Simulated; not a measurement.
# Yb4Cd2Sb4, PBE: a self-consistent calculation at fixed positions

Program: an electronic-structure code (development build), plane waves with its own PAW datasets. The cell matches entry 4109270 of the Crystallography Open Database, at 0.976 times its volume per atom.

## Input

Lengths are in Å, energies in eV and positions fractional. Keys for the starting density, mixing and convergence are left out.

```yaml
crystal:
  lattice:
    - [4.581272, 0.0, 0.0]
    - [2.290636, -8.638987, 0.0]
    - [0.0, 0.0, -7.120295]
  atoms:
    - { symbol: Yb, position: [0.30247, 0.39506, 0.47018] }
    - { symbol: Yb, position: [0.69753, 0.60494, 0.97018] }
    - { symbol: Yb, position: [0.47879, 0.04242, 0.77876] }
    - { symbol: Yb, position: [0.52121, 0.95758, 0.27876] }
    - { symbol: Cd, position: [0.09896, 0.80208, 0.60448] }
    - { symbol: Cd, position: [0.90104, 0.19792, 0.10448] }
    - { symbol: Sb, position: [0.06721, 0.86558, 0.0] }
    - { symbol: Sb, position: [0.93279, 0.13442, 0.5] }
    - { symbol: Sb, position: [0.32152, 0.35696, 0.98907] }
    - { symbol: Sb, position: [0.67848, 0.64304, 0.48907] }
kpoints:
  mp_grid: { grid: [4, 2, 3], shift: [0.5, 0.5, 0.0] }
magnetization:
  spin_polarized: false
scf:
  occupations: { method: fermi_dirac }
  lower_state_search: "off"
hamiltonian:
  pseudopotentials: { kind: paw }
  xc: pbe
basis:
  ecutwfc: 420
```

## Result

- Free energy: -97634.2788 eV per cell, -9763.4279 eV per atom (its zero depends on the PAW datasets)
- Energy extrapolated to zero smearing: -97634.1709 eV per cell
- Valence electrons: 196
- k-points at the start of the run: 8
- Spin: not polarised

Electrons near each atom are the smooth valence density's integral over a sphere (radii in Å: Yb 1.40, Cd 1.40, Sb 1.40). The spheres may overlap, only waves up to 11 Å⁻¹ are summed, and the values aren't ionic charges.

| Atom | Electrons |
|---|---|
| Yb 1 | 21.99 |
| Yb 2 | 21.99 |
| Yb 3 | 22.09 |
| Yb 4 | 22.09 |
| Cd 5 | 18.83 |
| Cd 6 | 18.83 |
| Sb 7 | 13.27 |
| Sb 8 | 13.27 |
| Sb 9 | 13.24 |
| Sb 10 | 13.24 |

Long-wave Fourier components of the smooth valence density, as its integral over the cell times exp(-iG·r), in electrons:

| h k l | d, Å | Re | Im |
|---|---|---|---|
| 0 1 0 | 8.639 | 21.2 | 0.00 |
| 0 1 1 | 5.495 | -12.7 | -3.86 |
| 0 1 -1 | 5.495 | 12.7 | -3.86 |
| 1 0 0 | 4.428 | -14.0 | 0.00 |
| 1 1 0 | 4.428 | -14.0 | 0.00 |
| 0 2 0 | 4.319 | 9.66 | 0.00 |
| 1 0 1 | 3.760 | 10.5 | 19.9 |
| 1 0 -1 | 3.760 | -10.5 | 19.9 |
| 1 1 1 | 3.760 | -10.5 | -19.9 |
| 1 1 -1 | 3.760 | 10.5 | -19.9 |
| 0 2 1 | 3.693 | 12.2 | -11.8 |
| 0 2 -1 | 3.693 | -12.2 | -11.8 |
| 1 2 0 | 3.585 | 14.2 | 0.00 |
| 1 -1 0 | 3.585 | 14.2 | 0.00 |

This state isn't known to be the ground state.
